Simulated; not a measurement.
# O6V4, a composed functional: a self-consistent calculation at fixed positions

Program: an electronic-structure code (development build), plane waves with its own PAW datasets. The cell is strained, with displaced atoms. It was generated, and needn't be a real material.

## Input

Lengths are in Å, energies in eV and positions fractional. Keys for the starting density, mixing and convergence are left out.

```yaml
crystal:
  lattice:
    - [4.35597731, 2.55736973, 0.03024236]
    - [4.34013858, -2.530138, 0.06916616]
    - [5.58001388, 0.05380253, -4.63064262]
  atoms:
    - { symbol: O, position: [0.20777623, 0.51141695, 0.22399302] }
    - { symbol: O, position: [0.48485752, 0.81898296, 0.25863455] }
    - { symbol: O, position: [0.76736392, 0.50923694, 0.77555133] }
    - { symbol: O, position: [0.51199221, 0.15965137, 0.75247537] }
    - { symbol: O, position: [0.17441847, 0.80544429, 0.74786707] }
    - { symbol: O, position: [0.82808476, 0.19245994, 0.2368067] }
    - { symbol: V, position: [0.73803128, 0.7775676, 0.96716195] }
    - { symbol: V, position: [0.22525231, 0.21075945, 0.54441987] }
    - { symbol: V, position: [0.24228648, 0.23080579, 0.04745907] }
    - { symbol: V, position: [0.76985497, 0.7717802, 0.44512154] }
kpoints:
  mp_grid: { grid: [5, 5, 4], shift: [0.0, 0.5, 0.5] }
magnetization:
  spin_polarized: false
scf:
  occupations: { method: cold, width: 0.1286 }
  lower_state_search: "off"
hamiltonian:
  pseudopotentials: { kind: paw }
  xc: { exchange: { rpbe: 0.31, rpw86: 0.69 }, correlation: pbe }
basis:
  ecutwfc: 420
```

## Result

- Free energy: -15146.9478 eV per cell, -1514.6948 eV per atom (its zero depends on the PAW datasets)
- Energy extrapolated to zero smearing: -15146.9495 eV per cell
- Valence electrons: 88
- k-points at the start of the run: 50
- Spin: not polarised

Electrons near each atom are the smooth valence density's integral over a sphere (radii in Å: O 0.95, V 1.40). The spheres may overlap, only waves up to 11 Å⁻¹ are summed, and the values aren't ionic charges.

| Atom | Electrons |
|---|---|
| O 1 | 5.70 |
| O 2 | 5.78 |
| O 3 | 5.65 |
| O 4 | 5.72 |
| O 5 | 6.12 |
| O 6 | 6.11 |
| V 7 | 14.12 |
| V 8 | 13.87 |
| V 9 | 14.04 |
| V 10 | 13.61 |

Long-wave Fourier components of the smooth valence density, as its integral over the cell times exp(-iG·r), in electrons:

| h k l | d, Å | Re | Im |
|---|---|---|---|
| 0 0 1 | 4.694 | 2.21 | -1.51 |
| 1 1 1 | 4.218 | -0.51 | 1.97 |
| 1 0 1 | 4.183 | -3.12 | -0.32 |
| 0 1 1 | 4.129 | -1.73 | 0.22 |
| 0 1 0 | 3.789 | 4.79 | 1.10 |
| 1 0 0 | 3.760 | -1.10 | 0.03 |
| 1 1 2 | 3.603 | -35.6 | -2.27 |
| 1 1 0 | 2.815 | -27.2 | -1.92 |
| 1 0 2 | 2.728 | -14.0 | -1.50 |
| 0 1 2 | 2.688 | -11.4 | -0.94 |
| 1 -1 0 | 2.543 | 17.6 | 0.82 |
| 2 1 2 | 2.523 | -5.42 | -0.61 |
| 1 2 2 | 2.508 | -6.18 | -0.36 |
| 0 1 -1 | 2.415 | -2.03 | -0.98 |

This state isn't known to be the ground state.
